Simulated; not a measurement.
# O2AgCu, a composed functional: a self-consistent calculation at fixed positions

Program: an electronic-structure code (development build), plane waves with its own PAW datasets. The cell is strained, with displaced atoms. It was generated, and needn't be a real material.

## Input

Lengths are in Å, energies in eV and positions fractional. Keys for the starting density, mixing and convergence are left out.

```yaml
crystal:
  lattice:
    - [0.015873, 2.776085, 0.038]
    - [3.025562, -1.370876, -0.032288]
    - [1.835395, -0.065322, -5.361281]
  atoms:
    - { symbol: O, position: [0.129152, 0.328005, 0.294117] }
    - { symbol: O, position: [0.866795, 0.740868, 0.711208] }
    - { symbol: Ag, position: [0.06291, 0.114078, 0.993962] }
    - { symbol: Cu, position: [0.526645, 0.911122, 0.511851], spin: 1.0 }
kpoints:
  mp_grid: { grid: [4, 4, 2], shift: [0, 0, 0] }
magnetization:
  spin_polarized: true
scf:
  occupations: { method: fermi_dirac, width: 0.0325 }
hamiltonian:
  pseudopotentials: { kind: paw }
  xc:
    exchange: pbe
    correlation: pbe
    exx: { coeff: 0.185, omega: 0.206 }
basis:
  ecutwfc: 420
```

## Result

The hybrid ran on the mesh above. Its free energy and density were then corrected to a 7×6×4 mesh, by adding the change that a PBE run showed between the two meshes.

- Free energy: -15346.1887 eV per cell, -3836.5472 eV per atom (its zero depends on the PAW datasets)
- Valence electrons: 50
- k-points at the start of the run: 20
- Spin: collinear, with every site's spin moment under 0.01 μB

Electrons near each atom are the smooth valence density's integral over a sphere (radii in Å: O 0.95, Ag 1.40, Cu 1.40). The spheres may overlap, only waves up to 11 Å⁻¹ are summed, and the values aren't ionic charges.

| Atom | Electrons |
|---|---|
| O 1 | 5.62 |
| O 2 | 5.86 |
| Ag 3 | 18.20 |
| Cu 4 | 20.07 |

Long-wave Fourier components of the smooth valence density, as the integral over the cell of the density times exp(-iG·r), in electrons:

| h k l | d, Å | Re | Im |
|---|---|---|---|
| 0 0 1 | 5.352 | -3.46 | 1.92 |
| 0 1 1 | 2.963 | -10.2 | -12.8 |
| 0 1 0 | 2.865 | 18.9 | -0.09 |
| 0 0 2 | 2.676 | 17.9 | -0.93 |
| 1 0 0 | 2.517 | 2.32 | -1.87 |
| 1 -1 0 | 2.478 | 4.36 | 13.0 |
| 1 -1 -1 | 2.407 | 13.4 | -6.64 |
| 1 0 1 | 2.390 | 15.7 | -6.69 |
| 0 1 2 | 2.385 | 25.2 | -2.55 |
| 0 1 -1 | 2.239 | 3.93 | -15.3 |
| 1 0 -1 | 2.180 | 24.2 | -4.97 |
| 1 -1 1 | 2.118 | 21.1 | -4.35 |
| 1 -1 -2 | 1.992 | -1.46 | 8.20 |
| 1 0 2 | 1.953 | -4.14 | 0.86 |

This state isn't known to be the ground state.
